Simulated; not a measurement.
# La2Ni2N3B2, a composed functional: a self-consistent calculation at fixed positions

Program: an electronic-structure code (development build), plane waves with its own PAW datasets. The cell is a crystal's, with a point defect. It was generated, and needn't be a real material.

## Input

Lengths are in Å, energies in eV and positions fractional. Keys for the starting density, mixing and convergence are left out.

```yaml
crystal:
  lattice:
    - [-0.005952, 3.683003, -0.028183]
    - [3.743667, -0.005952, 0.058868]
    - [1.706573, 1.916219, -10.301137]
  atoms:
    - { symbol: La, position: [0.37214, 0.371334, 0.254948] }
    - { symbol: Ni, position: [0.246281, 0.733926, 0.506681] }
    - { symbol: Ni, position: [0.757367, 0.241846, 0.500301] }
    - { symbol: "N", position: [0.126337, 0.117292, 0.749863] }
    - { symbol: "N", position: [0.862791, 0.865201, 0.253825] }
    - { symbol: La, position: [0.003153, 0.994471, 0.999007] }
    - { symbol: "N", position: [0.491728, 0.513474, 0.001488] }
    - { symbol: B, position: [0.198675, 0.21293, 0.608253] }
    - { symbol: B, position: [0.788516, 0.795793, 0.383323] }
kpoints:
  mp_grid: { grid: [4, 4, 1], shift: [0, 0, 0] }
magnetization:
  spin_polarized: false
scf:
  occupations: { method: fermi_dirac }
hamiltonian:
  pseudopotentials: { kind: paw }
  xc:
    exchange: pbe
    correlation: pbe
    exx: { coeff: 0.21, omega: 0.179 }
basis:
  ecutwfc: 420
```

## Result

The hybrid ran on the mesh above. Its free energy and density were then corrected to a 5×5×2 mesh, by adding the change that a PBE run showed between the two meshes.

- Free energy: -25650.6399 eV per cell, -2850.0711 eV per atom (its zero depends on the PAW datasets)
- Valence electrons: 79
- k-points at the start of the run: 10
- Spin: not polarised

Electrons near each atom are the smooth valence density's integral over a sphere (radii in Å: La 1.40, Ni 1.38, N 1.02, B 1.15). The spheres may overlap, only waves up to 11 Å⁻¹ are summed, and the values aren't ionic charges.

| Atom | Electrons |
|---|---|
| La 1 | 8.28 |
| Ni 2 | 17.82 |
| Ni 3 | 17.83 |
| N 4 | 4.67 |
| N 5 | 5.20 |
| La 6 | 8.19 |
| N 7 | 4.68 |
| B 8 | 3.23 |
| B 9 | 3.68 |

Long-wave Fourier components of the smooth valence density, as its integral over the cell times exp(-iG·r), in electrons:

| h k l | d, Å | Re | Im |
|---|---|---|---|
| 0 0 1 | 10.312 | -24.9 | -9.10 |
| 0 0 2 | 5.156 | 28.7 | -0.66 |
| 0 1 0 | 3.703 | 3.21 | -3.06 |
| 0 1 1 | 3.662 | 4.66 | 4.61 |
| 1 0 1 | 3.635 | 4.17 | 3.70 |
| 1 0 0 | 3.616 | 4.75 | -3.81 |
| 0 0 3 | 3.437 | -17.6 | 6.48 |
| 0 1 -1 | 3.331 | -2.11 | -2.70 |
| 1 0 2 | 3.267 | -3.66 | 2.51 |
| 0 1 2 | 3.244 | -3.32 | 3.34 |
| 1 0 -1 | 3.226 | -5.21 | -3.55 |
| 0 1 -2 | 2.816 | -1.22 | 2.14 |
| 1 0 3 | 2.768 | 0.79 | -2.32 |
| 0 1 3 | 2.729 | -0.65 | -1.81 |

This state isn't known to be the ground state.
